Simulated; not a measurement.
# HfF6Rb2, a composed functional: a self-consistent calculation at fixed positions

Program: an electronic-structure code (development build), plane waves with its own PAW datasets. The cell matches entry 1534288 of the Crystallography Open Database, at 1.001 times its volume per atom.

## Input

Lengths are in Å, energies in eV and positions fractional. Keys for the starting density, mixing and convergence are left out.

```yaml
crystal:
  lattice:
    - [6.136671, 0.0, 0.0]
    - [-3.068336, 5.314513, 0.0]
    - [0.0, 0.0, 4.817097]
  atoms:
    - { symbol: Hf, position: [0.0, 0.0, 0.0] }
    - { symbol: F, position: [0.167, 0.833, 0.206] }
    - { symbol: F, position: [0.167, 0.334, 0.206] }
    - { symbol: F, position: [0.666, 0.833, 0.206] }
    - { symbol: F, position: [0.833, 0.167, 0.794] }
    - { symbol: F, position: [0.334, 0.167, 0.794] }
    - { symbol: F, position: [0.833, 0.666, 0.794] }
    - { symbol: Rb, position: [0.3333, 0.6667, 0.691] }
    - { symbol: Rb, position: [0.6667, 0.3333, 0.309] }
kpoints:
  mp_grid: { grid: [4, 4, 4], shift: [0.0, 0.0, 0.5] }
magnetization:
  spin_polarized: false
scf:
  occupations: { method: fermi_dirac }
  lower_state_search: "off"
hamiltonian:
  pseudopotentials: { kind: paw }
  xc: { exchange: r2scan, correlation: pbesol }
basis:
  ecutwfc: 500
```

## Result

- Free energy: -27197.8362 eV per cell, -3021.9818 eV per atom (its zero depends on the PAW datasets)
- Energy extrapolated to zero smearing: -27197.8362 eV per cell
- Valence electrons: 86
- k-points at the start of the run: 20
- Spin: not polarised

Electrons near each atom are the smooth valence density's integral over a sphere (radii in Å: Hf 1.40, F 0.96, Rb 1.40). The spheres may overlap, only waves up to 11 Å⁻¹ are summed, and the values aren't ionic charges.

| Atom | Electrons |
|---|---|
| Hf 1 | 24.29 |
| F 2 | 6.77 |
| F 3 | 6.77 |
| F 4 | 6.77 |
| F 5 | 6.77 |
| F 6 | 6.77 |
| F 7 | 6.77 |
| Rb 8 | 7.46 |
| Rb 9 | 7.46 |

Long-wave Fourier components of the smooth valence density, as its integral over the cell times exp(-iG·r), in electrons:

| h k l | d, Å | Re | Im |
|---|---|---|---|
| 1 -1 0 | 5.314 | 21.8 | 0.00 |
| 0 1 0 | 5.314 | 21.8 | 0.00 |
| 1 0 0 | 5.314 | 21.8 | 0.00 |
| 0 0 1 | 4.817 | 27.5 | 0.00 |
| 1 -1 1 | 3.569 | 24.3 | 0.00 |
| 1 -1 -1 | 3.569 | 20.6 | 0.00 |
| 0 1 1 | 3.569 | 24.3 | 0.00 |
| 0 1 -1 | 3.569 | 20.6 | 0.00 |
| 1 0 1 | 3.569 | 20.6 | 0.00 |
| 1 0 -1 | 3.569 | 24.3 | 0.00 |
| 1 -2 0 | 3.068 | 14.8 | 0.00 |
| 2 -1 0 | 3.068 | 14.8 | 0.00 |
| 1 1 0 | 3.068 | 14.8 | 0.00 |
| 2 -2 0 | 2.657 | -3.13 | 0.00 |

This state isn't known to be the ground state.
